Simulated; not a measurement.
# Ba2F2Zn2Sb2, PBE: a self-consistent calculation at fixed positions

Program: an electronic-structure code (development build), plane waves with its own PAW datasets. The cell is strained, with displaced atoms. It was generated, and needn't be a real material.

## Input

Lengths are in Å, energies in eV and positions fractional. Keys for the starting density, mixing and convergence are left out.

```yaml
crystal:
  lattice:
    - [4.406316, -0.084681, 0.063066]
    - [-0.084681, 4.451913, -0.096658]
    - [0.138952, -0.212965, 9.739735]
  atoms:
    - { symbol: Ba, position: [0.76284, 0.775031, 0.346394] }
    - { symbol: Ba, position: [0.243464, 0.25007, 0.657281] }
    - { symbol: F, position: [0.288004, 0.737088, 0.508646] }
    - { symbol: F, position: [0.764283, 0.280058, 0.501458] }
    - { symbol: Zn, position: [0.233994, 0.747993, 0.998766] }
    - { symbol: Zn, position: [0.73817, 0.221667, 0.998309] }
    - { symbol: Sb, position: [0.256086, 0.251443, 0.16604] }
    - { symbol: Sb, position: [0.772096, 0.718873, 0.834626] }
kpoints:
  mp_grid: { grid: [4, 4, 2], shift: [0.0, 0.0, 0.0] }
magnetization:
  spin_polarized: false
scf:
  occupations: { method: fermi_dirac }
  lower_state_search: "off"
hamiltonian:
  pseudopotentials: { kind: paw }
  xc: pbe
basis:
  ecutwfc: 420
```

## Result

- Free energy: -33131.4335 eV per cell, -4141.4292 eV per atom (its zero depends on the PAW datasets)
- Energy extrapolated to zero smearing: -33131.4184 eV per cell
- Valence electrons: 88
- k-points at the start of the run: 20
- Spin: not polarised

Electrons near each atom are the smooth valence density's integral over a sphere (radii in Å: Ba 1.40, F 0.96, Zn 1.40, Sb 1.40). The spheres may overlap, only waves up to 11 Å⁻¹ are summed, and the values aren't ionic charges.

| Atom | Electrons |
|---|---|
| Ba 1 | 7.36 |
| Ba 2 | 7.35 |
| F 3 | 6.70 |
| F 4 | 6.70 |
| Zn 5 | 11.22 |
| Zn 6 | 11.22 |
| Sb 7 | 13.25 |
| Sb 8 | 13.26 |

Long-wave Fourier components of the smooth valence density, as its integral over the cell times exp(-iG·r), in electrons:

| h k l | d, Å | Re | Im |
|---|---|---|---|
| 0 0 1 | 9.730 | 13.7 | 0.73 |
| 0 0 2 | 4.865 | 16.9 | -0.30 |
| 0 1 0 | 4.446 | -1.56 | -0.05 |
| 1 0 0 | 4.403 | 1.19 | 0.05 |
| 0 1 -1 | 4.111 | 12.2 | 2.45 |
| 1 0 1 | 4.053 | -8.63 | 1.21 |
| 0 1 1 | 3.980 | -8.76 | -2.51 |
| 1 0 -1 | 3.971 | 11.3 | -1.67 |
| 0 1 -2 | 3.354 | 24.5 | 1.42 |
| 1 0 2 | 3.310 | -26.1 | 2.27 |
| 0 0 3 | 3.243 | -5.18 | 1.43 |
| 1 0 -2 | 3.221 | 22.8 | -1.27 |
| 0 1 2 | 3.214 | -22.2 | -0.33 |
| 1 -1 0 | 3.188 | -2.59 | -1.55 |

This state isn't known to be the ground state.
